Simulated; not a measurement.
# H2Yb10, a composed functional: a self-consistent calculation at fixed positions

Program: an electronic-structure code (development build), plane waves with its own PAW datasets. The system is an isolated atom, molecule or cluster in a periodic box.

## Input

Lengths are in Å, energies in eV and positions fractional. Keys for the starting density, mixing and convergence are left out.

```yaml
crystal:
  lattice:
    - [13.192834, 0.0, 0.0]
    - [0.0, 15.6547, 0.0]
    - [0.0, 0.0, 14.421044]
  atoms:
    - { symbol: H, position: [0.588891261, 0.553124972, 0.573408813] }
    - { symbol: Yb, position: [0.697455197, 0.653820137, 0.524983397] }
    - { symbol: Yb, position: [0.437052806, 0.534644363, 0.513332383] }
    - { symbol: Yb, position: [0.670925145, 0.463518053, 0.414426392] }
    - { symbol: Yb, position: [0.536706496, 0.669425941, 0.723222304] }
    - { symbol: Yb, position: [0.636695662, 0.449408581, 0.660590516] }
    - { symbol: Yb, position: [0.405968235, 0.346973815, 0.398329649] }
    - { symbol: Yb, position: [0.612601247, 0.254966451, 0.538662389] }
    - { symbol: H, position: [0.341198074, 0.435699894, 0.566972714] }
    - { symbol: Yb, position: [0.469290883, 0.547167512, 0.276777696] }
    - { symbol: Yb, position: [0.491080627, 0.745033549, 0.384707726] }
    - { symbol: Yb, position: [0.302544803, 0.558567295, 0.721402562] }
kpoints:
  mp_grid: { grid: [1, 1, 1], shift: [0.0, 0.0, 0.0] }
magnetization:
  spin_polarized: false
scf:
  occupations: { method: gaussian, width: 0.0673 }
  lower_state_search: "off"
hamiltonian:
  pseudopotentials: { kind: paw }
  xc: { exchange: { slater: 0.23, rpw86: 0.77 }, correlation: lyp }
basis:
  ecutwfc: 420
```

## Result

- Free energy: -137674.0421 eV per cell, -11472.8368 eV per atom (its zero depends on the PAW datasets)
- Energy extrapolated to zero smearing: -137674.0323 eV per cell
- Valence electrons: 242
- k-points at the start of the run: 1
- Spin: not polarised

Electrons near each atom are the smooth valence density's integral over a sphere (radii in Å: H 0.66, Yb 1.40). The spheres may overlap, only waves up to 11 Å⁻¹ are summed, and the values aren't ionic charges.

| Atom | Electrons |
|---|---|
| H 1 | 0.70 |
| Yb 2 | 22.02 |
| Yb 3 | 22.08 |
| Yb 4 | 22.02 |
| Yb 5 | 21.98 |
| Yb 6 | 22.03 |
| Yb 7 | 21.98 |
| Yb 8 | 21.98 |
| H 9 | 0.62 |
| Yb 10 | 22.01 |
| Yb 11 | 21.98 |
| Yb 12 | 21.97 |

Long-wave Fourier components of the smooth valence density, as its integral over the cell times exp(-iG·r), in electrons:

| h k l | d, Å | Re | Im |
|---|---|---|---|
| 0 1 0 | 15.655 | -154 | 28.3 |
| 0 0 1 | 14.421 | -152 | 13.6 |
| 1 0 0 | 13.193 | -171 | 30.6 |
| 0 1 1 | 10.607 | 77.5 | -15.1 |
| 0 1 -1 | 10.607 | 101 | 13.1 |
| 1 1 0 | 10.088 | 106 | -32.9 |
| 1 -1 0 | 10.088 | 98.9 | 11.4 |
| 1 0 1 | 9.734 | 98.1 | -33.7 |
| 1 0 -1 | 9.734 | 112 | -42.8 |
| 1 1 1 | 8.266 | -56.3 | 26.9 |
| 1 1 -1 | 8.266 | -57.0 | 8.91 |
| 1 -1 1 | 8.266 | -67.2 | 9.51 |
| 1 -1 -1 | 8.266 | -52.0 | 31.6 |
| 0 2 0 | 7.827 | 23.0 | -32.5 |

This state isn't known to be the ground state.
